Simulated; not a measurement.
# GdGe6Zn6, PBE: a self-consistent calculation at fixed positions

Program: an electronic-structure code (development build), plane waves with its own PAW datasets. The cell is a known structure type with other elements put in, then strained and with its atoms displaced. It was generated, and needn't be a real material.

## Input

Lengths are in Å, energies in eV and positions fractional. Keys for the starting density, mixing and convergence are left out.

```yaml
crystal:
  lattice:
    - [2.548741, 4.493877, 0.093956]
    - [-2.676272, 4.567507, -0.06131]
    - [0.248809, 0.030204, 9.073098]
  atoms:
    - { symbol: Gd, position: [0.013031, 0.975764, 0.979911] }
    - { symbol: Ge, position: [0.342177, 0.315333, 0.49424] }
    - { symbol: Ge, position: [0.636042, 0.678718, 0.498042] }
    - { symbol: Ge, position: [0.286517, 0.343051, 0.989247] }
    - { symbol: Ge, position: [0.686851, 0.663857, 0.015416] }
    - { symbol: Ge, position: [0.005732, 0.013995, 0.354289] }
    - { symbol: Ge, position: [0.002428, 0.962105, 0.662603] }
    - { symbol: Zn, position: [0.547539, 0.488842, 0.232193] }
    - { symbol: Zn, position: [0.513756, 0.999161, 0.245814] }
    - { symbol: Zn, position: [0.983407, 0.503607, 0.243634] }
    - { symbol: Zn, position: [0.987233, 0.497127, 0.764378] }
    - { symbol: Zn, position: [0.478361, 0.974811, 0.72113] }
    - { symbol: Zn, position: [0.502737, 0.548672, 0.779606] }
kpoints:
  mp_grid: { grid: [4, 4, 2], shift: [0.5, 0.0, 0.5] }
magnetization:
  spin_polarized: false
scf:
  occupations: { method: fermi_dirac }
  lower_state_search: "off"
hamiltonian:
  pseudopotentials: { kind: paw }
  xc: pbe
basis:
  ecutwfc: 420
```

## Result

- Free energy: -55007.1325 eV per cell, -4231.3179 eV per atom (its zero depends on the PAW datasets)
- Energy extrapolated to zero smearing: -55006.6921 eV per cell
- Valence electrons: 174
- k-points at the start of the run: 16
- Spin: not polarised

Electrons near each atom are the smooth valence density's integral over a sphere (radii in Å: Gd 1.40, Ge 1.40, Zn 1.40). The spheres may overlap, only waves up to 11 Å⁻¹ are summed, and the values aren't ionic charges.

| Atom | Electrons |
|---|---|
| Gd 1 | 16.00 |
| Ge 2 | 12.76 |
| Ge 3 | 12.86 |
| Ge 4 | 13.09 |
| Ge 5 | 13.25 |
| Ge 6 | 12.75 |
| Ge 7 | 12.87 |
| Zn 8 | 11.48 |
| Zn 9 | 11.48 |
| Zn 10 | 11.55 |
| Zn 11 | 11.54 |
| Zn 12 | 11.64 |
| Zn 13 | 11.60 |

Long-wave Fourier components of the smooth valence density, as its integral over the cell times exp(-iG·r), in electrons:

| h k l | d, Å | Re | Im |
|---|---|---|---|
| 0 0 1 | 9.062 | 4.63 | 1.54 |
| 0 1 0 | 4.578 | -5.35 | 7.99 |
| 0 0 2 | 4.531 | -7.24 | 3.15 |
| 1 1 0 | 4.529 | -9.60 | -9.19 |
| 1 0 0 | 4.466 | -3.78 | 1.22 |
| 0 1 -1 | 4.164 | -1.17 | -0.94 |
| 1 0 1 | 4.093 | 13.3 | 3.07 |
| 1 1 1 | 4.065 | -0.30 | 2.92 |
| 1 1 -1 | 4.038 | -0.40 | -2.68 |
| 0 1 1 | 4.012 | -14.3 | 4.51 |
| 1 0 -1 | 3.925 | 0.14 | -2.46 |
| 0 1 -2 | 3.297 | -3.66 | -0.55 |
| 1 0 2 | 3.268 | 5.54 | 0.47 |
| 1 1 2 | 3.216 | -0.81 | 13.4 |

This state isn't known to be the ground state.
